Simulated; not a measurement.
# S2CuScAu2P2, a composed functional: a self-consistent calculation at fixed positions

Program: an electronic-structure code (development build), plane waves with its own PAW datasets. The cell is a stack of two films. It was generated, and needn't be a real material.

## Input

Lengths are in Å, energies in eV and positions fractional. Keys for the starting density, mixing and convergence are left out.

```yaml
crystal:
  lattice:
    - [3.83318, 0.05328, 0.047533]
    - [1.870447, -3.378478, -0.056876]
    - [0.160612, 0.314637, 12.904805]
  atoms:
    - { symbol: S, position: [0.149078, 0.254267, 0.115229] }
    - { symbol: S, position: [0.533209, 0.596398, 0.331047] }
    - { symbol: Cu, position: [0.160053, 0.230978, 0.399903] }
    - { symbol: Sc, position: [0.785062, 0.940928, 0.211713] }
    - { symbol: Au, position: [0.376906, 0.959701, 0.577989] }
    - { symbol: Au, position: [0.612452, 0.355338, 0.807997] }
    - { symbol: P, position: [0.127371, 0.680362, 0.677515] }
    - { symbol: P, position: [0.388971, 0.958083, 0.952329] }
kpoints:
  mp_grid: { grid: [5, 5, 2], shift: [0.0, 0.0, 0.5] }
magnetization:
  spin_polarized: false
scf:
  occupations: { method: methfessel_paxton, width: 0.1865 }
  lower_state_search: "off"
hamiltonian:
  pseudopotentials: { kind: paw }
  xc: { exchange: slater, correlation: lyp }
basis:
  ecutwfc: 420
```

## Result

- Free energy: -37238.5079 eV per cell, -4654.8135 eV per atom (its zero depends on the PAW datasets)
- Energy extrapolated to zero smearing: -37238.5088 eV per cell
- Valence electrons: 90
- k-points at the start of the run: 25
- Spin: not polarised

Electrons near each atom are the smooth valence density's integral over a sphere (radii in Å: S 1.32, Cu 1.40, Sc 1.40, Au 1.40, P 1.39). The spheres may overlap, only waves up to 11 Å⁻¹ are summed, and the values aren't ionic charges.

| Atom | Electrons |
|---|---|
| S 1 | 5.37 |
| S 2 | 5.39 |
| Cu 3 | 18.50 |
| Sc 4 | 9.61 |
| Au 5 | 17.92 |
| Au 6 | 17.70 |
| P 7 | 4.58 |
| P 8 | 4.02 |

Long-wave Fourier components of the smooth valence density, as its integral over the cell times exp(-iG·r), in electrons:

| h k l | d, Å | Re | Im |
|---|---|---|---|
| 0 0 1 | 12.891 | -18.3 | 1.56 |
| 0 0 2 | 6.446 | -7.21 | 8.15 |
| 0 0 3 | 4.297 | -8.39 | -3.07 |
| 0 1 0 | 3.401 | 11.2 | -18.5 |
| 1 0 0 | 3.377 | -10.5 | -11.5 |
| 0 1 -1 | 3.328 | -9.20 | 9.69 |
| 1 0 1 | 3.303 | -4.95 | 2.79 |
| 1 1 0 | 3.301 | -7.70 | -14.9 |
| 0 1 1 | 3.251 | -11.1 | -3.53 |
| 1 0 -1 | 3.231 | 2.95 | 36.7 |
| 0 0 4 | 3.223 | -15.5 | -9.02 |
| 1 1 -1 | 3.200 | 15.6 | 0.79 |
| 1 1 1 | 3.196 | 14.2 | 33.1 |
| 0 1 -2 | 3.069 | -10.6 | 16.2 |

This state isn't known to be the ground state.
